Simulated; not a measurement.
# TiCl3, a composed functional: a self-consistent calculation at fixed positions

Program: an electronic-structure code (development build), plane waves with its own PAW datasets. The system is an isolated atom, molecule or cluster in a periodic box.

## Input

Lengths are in Å, energies in eV and positions fractional. Keys for the starting density, mixing and convergence are left out.

```yaml
crystal:
  lattice:
    - [15.099213, 0.0, 0.0]
    - [0.0, 14.755907, 0.0]
    - [0.0, 0.0, 13.397871]
  atoms:
    - { symbol: Ti, position: [0.532476341, 0.471757792, 0.427772664] }
    - { symbol: Cl, position: [0.591957318, 0.385064921, 0.575904103] }
    - { symbol: Cl, position: [0.623690193, 0.614935079, 0.424095897] }
    - { symbol: Cl, position: [0.376309807, 0.526321083, 0.488019653] }
kpoints:
  mp_grid: { grid: [1, 1, 1], shift: [0.0, 0.0, 0.0] }
magnetization:
  spin_polarized: false
scf:
  occupations: { method: fermi_dirac, width: 0.0886 }
  lower_state_search: "off"
hamiltonian:
  pseudopotentials: { kind: paw }
  xc: { exchange: rpw86, correlation: pbe }
basis:
  ecutwfc: 420
```

## Result

- Free energy: -5808.5473 eV per cell, -1452.1368 eV per atom (its zero depends on the PAW datasets)
- Energy extrapolated to zero smearing: -5808.4469 eV per cell
- Valence electrons: 33
- k-points at the start of the run: 1
- Spin: not polarised

Electrons near each atom are the smooth valence density's integral over a sphere (radii in Å: Ti 1.40, Cl 1.28). The spheres may overlap, only waves up to 11 Å⁻¹ are summed, and the values aren't ionic charges.

| Atom | Electrons |
|---|---|
| Ti 1 | 10.32 |
| Cl 2 | 6.07 |
| Cl 3 | 6.07 |
| Cl 4 | 6.06 |

Long-wave Fourier components of the smooth valence density, as its integral over the cell times exp(-iG·r), in electrons:

| h k l | d, Å | Re | Im |
|---|---|---|---|
| 1 0 0 | 15.099 | -26.7 | 6.04 |
| 0 1 0 | 14.756 | -28.3 | -0.75 |
| 0 0 1 | 13.398 | -29.2 | -5.27 |
| 1 1 0 | 10.553 | 23.6 | -2.24 |
| 1 -1 0 | 10.553 | 22.7 | -5.38 |
| 1 0 1 | 10.021 | 24.7 | -0.20 |
| 1 0 -1 | 10.021 | 22.6 | -9.23 |
| 0 1 1 | 9.919 | 28.6 | 5.67 |
| 0 1 -1 | 9.919 | 21.8 | -4.48 |
| 1 1 1 | 8.290 | -24.3 | -0.69 |
| 1 1 -1 | 8.290 | -17.7 | 3.69 |
| 1 -1 1 | 8.290 | -18.6 | -2.53 |
| 1 -1 -1 | 8.290 | -21.5 | 10.8 |
| 2 0 0 | 7.550 | 12.3 | -9.93 |

This state isn't known to be the ground state.
